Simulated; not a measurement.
# O3NiLa, HSE06: a self-consistent calculation at fixed positions

Program: an electronic-structure code (development build), plane waves with its own PAW datasets. The cell is a known structure type with other elements put in, at an estimated volume. It was generated, and needn't be a real material.

## Input

Lengths are in Å, energies in eV and positions fractional. Keys for the starting density, mixing and convergence are left out.

```yaml
crystal:
  lattice:
    - [3.83103862, 0.0, 0.0]
    - [0.0, 3.83103862, 0.0]
    - [0.0, 0.0, 3.83103862]
  atoms:
    - { symbol: O, position: [0.5, 0.5, 0.0], spin: 0.0 }
    - { symbol: O, position: [0.0, 0.5, 0.5], spin: 0.0 }
    - { symbol: O, position: [0.5, 0.0, 0.5], spin: 0.0 }
    - { symbol: Ni, position: [0.5, 0.5, 0.5], spin: 2.0 }
    - { symbol: La, position: [0.0, 0.0, 0.0], spin: 0.0 }
kpoints:
  mp_grid: { grid: [5, 5, 5], shift: [0, 0, 0] }
magnetization:
  spin_polarized: true
scf:
  occupations: { method: gaussian, width: 0.0417 }
hamiltonian:
  pseudopotentials: { kind: paw }
  xc: hse06
basis:
  ecutwfc: 420
```

## Result

- Free energy: -13797.3412 eV per cell, -2759.4682 eV per atom (its zero depends on the PAW datasets)
- Energy extrapolated to zero smearing: -13797.3410 eV per cell
- Valence electrons: 47
- k-points at the start of the run: 10
- Spin: collinear
- Total spin moment of the cell: about 0.0 μB

Electrons near each atom are the smooth valence density's integral over a sphere (radii in Å: O 0.95, Ni 1.38, La 1.40). The spheres may overlap, only waves up to 11 Å⁻¹ are summed, and the values aren't ionic charges. The spin moments are the program's own, from other spheres that don't overlap.

| Atom | Electrons | Spin moment, μB |
|---|---|---|
| O 1 | 5.72 | 0.00 |
| O 2 | 5.72 | 0.00 |
| O 3 | 5.72 | 0.00 |
| Ni 4 | 18.71 | 0.01 |
| La 5 | 8.06 | 0.00 |

Long-wave Fourier components of the smooth valence density, as its integral over the cell times exp(-iG·r), in electrons:

| h k l | d, Å | Re | Im |
|---|---|---|---|
| 0 0 1 | 3.831 | -14.3 | 0.00 |
| 0 1 0 | 3.831 | -14.3 | 0.00 |
| 1 0 0 | 3.831 | -14.3 | 0.00 |
| 0 1 1 | 2.709 | 11.8 | 0.00 |
| 0 1 -1 | 2.709 | 11.8 | 0.00 |
| 1 0 1 | 2.709 | 11.8 | 0.00 |
| 1 0 -1 | 2.709 | 11.8 | 0.00 |
| 1 1 0 | 2.709 | 11.8 | 0.00 |
| 1 -1 0 | 2.709 | 11.8 | 0.00 |
| 1 1 1 | 2.212 | 1.07 | 0.00 |
| 1 1 -1 | 2.212 | 1.07 | 0.00 |
| 1 -1 1 | 2.212 | 1.07 | 0.00 |
| 1 -1 -1 | 2.212 | 1.07 | 0.00 |
| 0 0 2 | 1.915 | 19.7 | 0.00 |

A later search on this cell and these settings reached a state 89 meV per atom lower, so the state above isn't the ground state.
